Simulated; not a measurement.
# Te4Bi4Cl4, PBE: a self-consistent calculation at fixed positions

Program: an electronic-structure code (development build), plane waves with its own PAW datasets. The cell is a known structure type with other elements put in, then strained and with its atoms displaced. It was generated, and needn't be a real material.

## Input

Lengths are in Å, energies in eV and positions fractional. Keys for the starting density, mixing and convergence are left out.

```yaml
crystal:
  lattice:
    - [7.279921, -0.009002, -0.07231]
    - [-0.00928, 7.724284, 0.093425]
    - [3.377485, 0.086889, 7.212333]
  atoms:
    - { symbol: Te, position: [0.774583, 0.125828, 0.447426] }
    - { symbol: Te, position: [0.722928, 0.636529, 0.054308] }
    - { symbol: Te, position: [0.227574, 0.86965, 0.55088] }
    - { symbol: Te, position: [0.282856, 0.369138, 0.93578] }
    - { symbol: Bi, position: [0.866171, 0.304914, 0.114335] }
    - { symbol: Bi, position: [0.639144, 0.797537, 0.379183] }
    - { symbol: Bi, position: [0.142861, 0.703629, 0.891583] }
    - { symbol: Bi, position: [0.348327, 0.196769, 0.629626] }
    - { symbol: Cl, position: [0.764429, 0.100617, 0.914948] }
    - { symbol: Cl, position: [0.74326, 0.600879, 0.574099] }
    - { symbol: Cl, position: [0.225087, 0.904889, 0.085844] }
    - { symbol: Cl, position: [0.272217, 0.3972, 0.415722] }
kpoints:
  mp_grid: { grid: [3, 3, 3], shift: [0.5, 0.0, 0.0] }
magnetization:
  spin_polarized: false
scf:
  occupations: { method: fermi_dirac }
  lower_state_search: "off"
hamiltonian:
  pseudopotentials: { kind: paw }
  xc: pbe
basis:
  ecutwfc: 420
```

## Result

- Free energy: -81825.2085 eV per cell, -6818.7674 eV per atom (its zero depends on the PAW datasets)
- Energy extrapolated to zero smearing: -81825.2042 eV per cell
- Valence electrons: 152
- k-points at the start of the run: 14
- Spin: not polarised

Electrons near each atom are the smooth valence density's integral over a sphere (radii in Å: Te 1.40, Bi 1.40, Cl 1.28). The spheres may overlap, only waves up to 11 Å⁻¹ are summed, and the values aren't ionic charges.

| Atom | Electrons |
|---|---|
| Te 1 | 14.20 |
| Te 2 | 14.23 |
| Te 3 | 14.23 |
| Te 4 | 14.27 |
| Bi 5 | 12.84 |
| Bi 6 | 12.90 |
| Bi 7 | 12.88 |
| Bi 8 | 12.89 |
| Cl 9 | 6.17 |
| Cl 10 | 6.20 |
| Cl 11 | 6.21 |
| Cl 12 | 6.19 |

Long-wave Fourier components of the smooth valence density, as the integral over the cell of the density times exp(-iG·r), in electrons:

| h k l | d, Å | Re | Im |
|---|---|---|---|
| 0 1 0 | 7.723 | 0.90 | 0.74 |
| 0 0 1 | 7.244 | 0.79 | 0.46 |
| 1 0 0 | 6.623 | 0.17 | -0.87 |
| 1 0 1 | 6.383 | 50.0 | -0.85 |
| 0 1 1 | 5.349 | -25.9 | 0.16 |
| 0 1 -1 | 5.220 | -30.9 | -0.35 |
| 1 -1 0 | 5.059 | 0.09 | -0.03 |
| 1 1 0 | 4.997 | -2.53 | -0.77 |
| 1 1 1 | 4.943 | -18.9 | 0.41 |
| 1 -1 1 | 4.897 | 18.6 | -0.06 |
| 1 0 -1 | 4.111 | -14.3 | 0.34 |
| 1 0 2 | 3.940 | 2.20 | -0.48 |
| 0 2 0 | 3.861 | -29.0 | 0.27 |
| 1 -1 -1 | 3.662 | -15.5 | -1.31 |

This state isn't known to be the ground state.
